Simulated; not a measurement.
# U2O4, r2SCAN: a self-consistent calculation at fixed positions

Program: an electronic-structure code (development build), plane waves with its own PAW datasets. The cell is a known structure type with other elements put in, at an estimated volume. It was generated, and needn't be a real material.

## Input

Lengths are in Å, energies in eV and positions fractional. Keys for the starting density, mixing and convergence are left out.

```yaml
crystal:
  lattice:
    - [2.76415314, 2.76415314, 0.0]
    - [-2.76415314, 2.76415314, 0.0]
    - [0.0, 0.0, 5.52830629]
  atoms:
    - { symbol: U, position: [0.0, 0.0, 0.0], spin: 2.0 }
    - { symbol: U, position: [0.5, 0.5, 0.5], spin: 2.0 }
    - { symbol: O, position: [0.5, 0.0, 0.25] }
    - { symbol: O, position: [0.0, 0.5, 0.75] }
    - { symbol: O, position: [0.5, 0.0, 0.75] }
    - { symbol: O, position: [0.0, 0.5, 0.25] }
kpoints:
  mp_grid: { grid: [5, 5, 3], shift: [0.0, 0.0, 0.0] }
magnetization:
  spin_polarized: true
scf:
  occupations: { method: gaussian, width: 0.0177 }
hamiltonian:
  pseudopotentials: { kind: paw }
  xc: r2scan
basis:
  ecutwfc: 500
```

## Result

- Free energy: -30484.0456 eV per cell, -5080.6743 eV per atom (its zero depends on the PAW datasets)
- Energy extrapolated to zero smearing: -30484.0456 eV per cell
- Valence electrons: 52
- k-points at the start of the run: 38 (the crystal's symmetry wasn't imposed)
- Spin: collinear
- Total spin moment of the cell: about 4.0 μB

Electrons near each atom are the smooth valence density's integral over a sphere (radii in Å: U 1.40, O 0.95). The spheres may overlap, only waves up to 11 Å⁻¹ are summed, and the values aren't ionic charges. The spin moments are the program's own, from other spheres that don't overlap.

| Atom | Electrons | Spin moment, μB |
|---|---|---|
| U 1 | 10.84 | 1.75 |
| U 2 | 10.84 | 1.75 |
| O 3 | 5.75 | -0.03 |
| O 4 | 5.75 | -0.03 |
| O 5 | 5.75 | -0.03 |
| O 6 | 5.75 | -0.03 |

Long-wave Fourier components of the smooth valence density, as the integral over the cell of the density times exp(-iG·r), in electrons:

| h k l | d, Å | Re | Im |
|---|---|---|---|
| 0 1 1 | 3.192 | 12.2 | 0.00 |
| 0 1 -1 | 3.192 | 12.2 | 0.00 |
| 1 0 1 | 3.192 | 12.2 | 0.00 |
| 1 0 -1 | 3.192 | 12.2 | 0.00 |
| 0 0 2 | 2.764 | -7.77 | 0.00 |
| 1 1 0 | 2.764 | -7.69 | 0.00 |
| 1 -1 0 | 2.764 | -7.69 | 0.00 |
| 1 1 1 | 2.472 | 0.06 | 0.00 |
| 1 1 -1 | 2.472 | -0.06 | 0.00 |
| 1 -1 1 | 2.472 | 0.06 | 0.00 |
| 1 -1 -1 | 2.472 | -0.06 | 0.00 |
| 1 0 2 | 2.257 | 0.06 | 0.00 |
| 1 0 -2 | 2.257 | -0.06 | 0.00 |
| 1 1 2 | 1.955 | 15.6 | 0.00 |

This state isn't known to be the ground state. An open f shell has many self-consistent states, and a run often ends in a higher one.
